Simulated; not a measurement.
# KRh2Ag2, PBE: a self-consistent calculation at fixed positions

Program: an electronic-structure code (development build), plane waves with its own PAW datasets. The cell is a known structure type with other elements put in, then strained and with its atoms displaced. It was generated, and needn't be a real material.

## Input

Lengths are in Å, energies in eV and positions fractional. Keys for the starting density, mixing and convergence are left out.

```yaml
crystal:
  lattice:
    - [0.038856, 4.122534, 0.118426]
    - [3.992588, 0.038856, 0.07434]
    - [1.891446, 1.882718, -6.633885]
  atoms:
    - { symbol: K, position: [0.998189, 0.018893, 0.999853] }
    - { symbol: Rh, position: [0.742715, 0.238992, 0.503145] }
    - { symbol: Rh, position: [0.256677, 0.738412, 0.500303] }
    - { symbol: Ag, position: [0.367508, 0.361788, 0.273295] }
    - { symbol: Ag, position: [0.632316, 0.647358, 0.713371] }
kpoints:
  mp_grid: { grid: [5, 5, 3], shift: [0.0, 0.0, 0.5] }
magnetization:
  spin_polarized: false
scf:
  occupations: { method: fermi_dirac }
  lower_state_search: "off"
hamiltonian:
  pseudopotentials: { kind: paw }
  xc: pbe
basis:
  ecutwfc: 420
```

## Result

- Free energy: -29520.6588 eV per cell, -5904.1318 eV per atom (its zero depends on the PAW datasets)
- Energy extrapolated to zero smearing: -29520.5482 eV per cell
- Valence electrons: 81
- k-points at the start of the run: 38
- Spin: not polarised

Electrons near each atom are the smooth valence density's integral over a sphere (radii in Å: K 1.40, Rh 1.40, Ag 1.40). The spheres may overlap, only waves up to 11 Å⁻¹ are summed, and the values aren't ionic charges.

| Atom | Electrons |
|---|---|
| K 1 | 7.85 |
| Rh 2 | 16.29 |
| Rh 3 | 16.29 |
| Ag 4 | 18.30 |
| Ag 5 | 18.41 |

Long-wave Fourier components of the smooth valence density, as its integral over the cell times exp(-iG·r), in electrons:

| h k l | d, Å | Re | Im |
|---|---|---|---|
| 0 0 1 | 6.718 | -29.6 | 0.07 |
| 1 0 0 | 4.001 | -15.0 | 0.05 |
| 1 0 1 | 3.874 | -10.6 | -0.67 |
| 0 1 0 | 3.863 | -12.2 | -0.21 |
| 0 1 1 | 3.788 | -12.6 | -0.93 |
| 0 0 2 | 3.359 | 3.45 | -2.61 |
| 1 0 -1 | 3.122 | 28.4 | -0.85 |
| 0 1 -1 | 3.034 | 27.3 | -2.21 |
| 1 0 2 | 2.948 | 26.7 | 1.96 |
| 0 1 2 | 2.927 | 25.9 | 0.60 |
| 1 1 1 | 2.891 | 8.70 | -1.47 |
| 1 -1 0 | 2.840 | 8.55 | 2.74 |
| 1 1 0 | 2.722 | 20.4 | 1.05 |
| 1 -1 -1 | 2.629 | 20.5 | -0.48 |

This state isn't known to be the ground state.
